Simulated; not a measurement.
# Ru4Zr2, r2SCAN: a self-consistent calculation at fixed positions

Program: an electronic-structure code (development build), plane waves with its own PAW datasets. The cell is a known structure type with other elements put in, then strained and with its atoms displaced. It was generated, and needn't be a real material.

## Input

Lengths are in Å, energies in eV and positions fractional. Keys for the starting density, mixing and convergence are left out.

```yaml
crystal:
  lattice:
    - [0.045646, 3.443706, 3.442273]
    - [3.402106, 0.028856, 3.459063]
    - [3.408037, 3.466428, 0.022925]
  atoms:
    - { symbol: Ru, position: [0.603484, 0.632657, 0.604509] }
    - { symbol: Ru, position: [0.11276, 0.639237, 0.615311] }
    - { symbol: Ru, position: [0.665084, 0.614062, 0.106197] }
    - { symbol: Ru, position: [0.622333, 0.125092, 0.585439] }
    - { symbol: Zr, position: [0.977531, 0.985284, 0.017008] }
    - { symbol: Zr, position: [0.265676, 0.208654, 0.260314] }
kpoints:
  mp_grid: { grid: [5, 5, 5], shift: [0.5, 0.0, 0.5] }
magnetization:
  spin_polarized: false
scf:
  occupations: { method: fermi_dirac }
  lower_state_search: "off"
hamiltonian:
  pseudopotentials: { kind: paw }
  xc: r2scan
basis:
  ecutwfc: 500
```

## Result

- Free energy: -31950.7233 eV per cell, -5325.1206 eV per atom (its zero depends on the PAW datasets)
- Energy extrapolated to zero smearing: -31950.6444 eV per cell
- Valence electrons: 88
- k-points at the start of the run: 63
- Spin: not polarised

Electrons near each atom are the smooth valence density's integral over a sphere (radii in Å: Ru 1.40, Zr 1.40). The spheres may overlap, only waves up to 11 Å⁻¹ are summed, and the values aren't ionic charges.

| Atom | Electrons |
|---|---|
| Ru 1 | 16.23 |
| Ru 2 | 16.28 |
| Ru 3 | 16.28 |
| Ru 4 | 16.24 |
| Zr 5 | 10.57 |
| Zr 6 | 10.58 |

Long-wave Fourier components of the smooth valence density, as the integral over the cell of the density times exp(-iG·r), in electrons:

| h k l | d, Å | Re | Im |
|---|---|---|---|
| 1 1 1 | 3.987 | -9.40 | -8.15 |
| 0 0 1 | 3.952 | -11.9 | 5.15 |
| 0 1 0 | 3.942 | -6.30 | 10.4 |
| 1 0 0 | 3.916 | -8.00 | 11.2 |
| 1 0 1 | 3.440 | 5.75 | 1.91 |
| 1 1 0 | 3.439 | -1.17 | 0.70 |
| 0 1 1 | 3.382 | -3.95 | -1.89 |
| 2 1 1 | 2.434 | 8.54 | -2.75 |
| 0 1 -1 | 2.430 | 8.54 | 2.12 |
| 1 1 2 | 2.430 | 8.24 | 1.80 |
| 1 2 1 | 2.425 | 8.75 | -1.11 |
| 1 0 -1 | 2.397 | 8.80 | 1.87 |
| 1 -1 0 | 2.394 | 7.92 | -3.73 |
| 2 1 2 | 2.083 | 11.6 | -11.8 |

This state isn't known to be the ground state.
